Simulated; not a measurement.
# ZnCl, PBEsol: a self-consistent calculation at fixed positions

Program: an electronic-structure code (development build), plane waves with its own PAW datasets. The system is an isolated atom, molecule or cluster in a periodic box.

## Input

Lengths are in Å, energies in eV and positions fractional. Keys for the starting density, mixing and convergence are left out.

```yaml
crystal:
  lattice:
    - [10.745343, 0.0, 0.0]
    - [0.0, 11.049597, 0.0]
    - [0.0, 0.0, 12.916418]
  atoms:
    - { symbol: Zn, position: [0.516605, 0.681002, 0.212704] }
    - { symbol: Cl, position: [0.395196, 0.550212, 0.327997] }
kpoints:
  mp_grid: { grid: [1, 1, 1], shift: [0.0, 0.0, 0.0] }
magnetization:
  spin_polarized: false
scf:
  occupations: { method: gaussian, width: 0.067 }
  lower_state_search: "off"
hamiltonian:
  pseudopotentials: { kind: paw }
  xc: pbesol
basis:
  ecutwfc: 420
```

## Result

- Free energy: -4340.3058 eV per cell, -2170.1529 eV per atom (its zero depends on the PAW datasets)
- Energy extrapolated to zero smearing: -4340.2869 eV per cell
- Valence electrons: 19
- k-points at the start of the run: 1
- Spin: not polarised

Electrons near each atom are the smooth valence density's integral over a sphere (radii in Å: Zn 1.40, Cl 1.28). The spheres may overlap, only waves up to 11 Å⁻¹ are summed, and the values aren't ionic charges.

| Atom | Electrons |
|---|---|
| Zn 1 | 10.75 |
| Cl 2 | 6.07 |

Long-wave Fourier components of the smooth valence density, as its integral over the cell times exp(-iG·r), in electrons:

| h k l | d, Å | Re | Im |
|---|---|---|---|
| 0 0 1 | 12.916 | -0.65 | -17.3 |
| 0 1 0 | 11.050 | -11.3 | 12.4 |
| 1 0 0 | 10.745 | -16.7 | -3.03 |
| 0 1 1 | 8.396 | 13.5 | 11.4 |
| 0 1 -1 | 8.396 | -9.70 | -8.75 |
| 1 0 1 | 8.261 | -2.54 | 17.5 |
| 1 0 -1 | 8.261 | 2.37 | -13.1 |
| 1 1 0 | 7.703 | 9.70 | -8.18 |
| 1 -1 0 | 7.703 | 9.27 | 14.8 |
| 1 1 1 | 6.616 | -10.0 | -11.9 |
| 1 1 -1 | 6.616 | 6.00 | 5.29 |
| 1 -1 1 | 6.616 | 13.2 | -8.72 |
| 1 -1 -1 | 6.616 | -13.9 | 8.18 |
| 0 0 2 | 6.458 | -13.0 | 0.30 |

This state isn't known to be the ground state.
